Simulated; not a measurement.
# NdTl3, r2SCAN: a self-consistent calculation at fixed positions

Program: an electronic-structure code (development build), plane waves with its own PAW datasets. The cell is a known structure type with other elements put in, at an estimated volume. It was generated, and needn't be a real material.

## Input

Lengths are in Å, energies in eV and positions fractional. Keys for the starting density, mixing and convergence are left out.

```yaml
crystal:
  lattice:
    - [4.884384, 0.0, 0.0]
    - [0.0, 4.884384, 0.0]
    - [0.0, 0.0, 4.884384]
  atoms:
    - { symbol: Nd, position: [0.0, 0.0, 0.0] }
    - { symbol: Tl, position: [0.0, 0.5, 0.5] }
    - { symbol: Tl, position: [0.5, 0.0, 0.5] }
    - { symbol: Tl, position: [0.5, 0.5, 0.0] }
kpoints:
  mp_grid: { grid: [4, 4, 4], shift: [0.0, 0.0, 0.0] }
magnetization:
  spin_polarized: false
scf:
  occupations: { method: fermi_dirac }
  lower_state_search: "off"
hamiltonian:
  pseudopotentials: { kind: paw }
  xc: r2scan
basis:
  ecutwfc: 500
```

## Result

- Free energy: -41719.7043 eV per cell, -10429.9261 eV per atom (its zero depends on the PAW datasets)
- Energy extrapolated to zero smearing: -41719.5124 eV per cell
- Valence electrons: 53
- k-points at the start of the run: 10
- Spin: not polarised

Electrons near each atom are the smooth valence density's integral over a sphere (radii in Å: Nd 1.40, Tl 1.40). The spheres may overlap, only waves up to 11 Å⁻¹ are summed, and the values aren't ionic charges.

| Atom | Electrons |
|---|---|
| Nd 1 | 11.46 |
| Tl 2 | 11.30 |
| Tl 3 | 11.30 |
| Tl 4 | 11.30 |

Long-wave Fourier components of the smooth valence density, as its integral over the cell times exp(-iG·r), in electrons:

| h k l | d, Å | Re | Im |
|---|---|---|---|
| 0 0 1 | 4.884 | 0.06 | 0.00 |
| 0 1 0 | 4.884 | 0.06 | 0.00 |
| 1 0 0 | 4.884 | 0.06 | 0.00 |
| 0 1 1 | 3.454 | -0.40 | 0.00 |
| 0 1 -1 | 3.454 | -0.40 | 0.00 |
| 1 0 1 | 3.454 | -0.40 | 0.00 |
| 1 0 -1 | 3.454 | -0.40 | 0.00 |
| 1 1 0 | 3.454 | -0.40 | 0.00 |
| 1 -1 0 | 3.454 | -0.40 | 0.00 |
| 1 1 1 | 2.820 | 25.3 | 0.00 |
| 1 1 -1 | 2.820 | 25.3 | 0.00 |
| 1 -1 1 | 2.820 | 25.3 | 0.00 |
| 1 -1 -1 | 2.820 | 25.3 | 0.00 |
| 0 0 2 | 2.442 | 20.8 | 0.00 |

A later search on this cell and these settings reached a state 3.4 meV per atom lower, so the state above isn't the ground state.
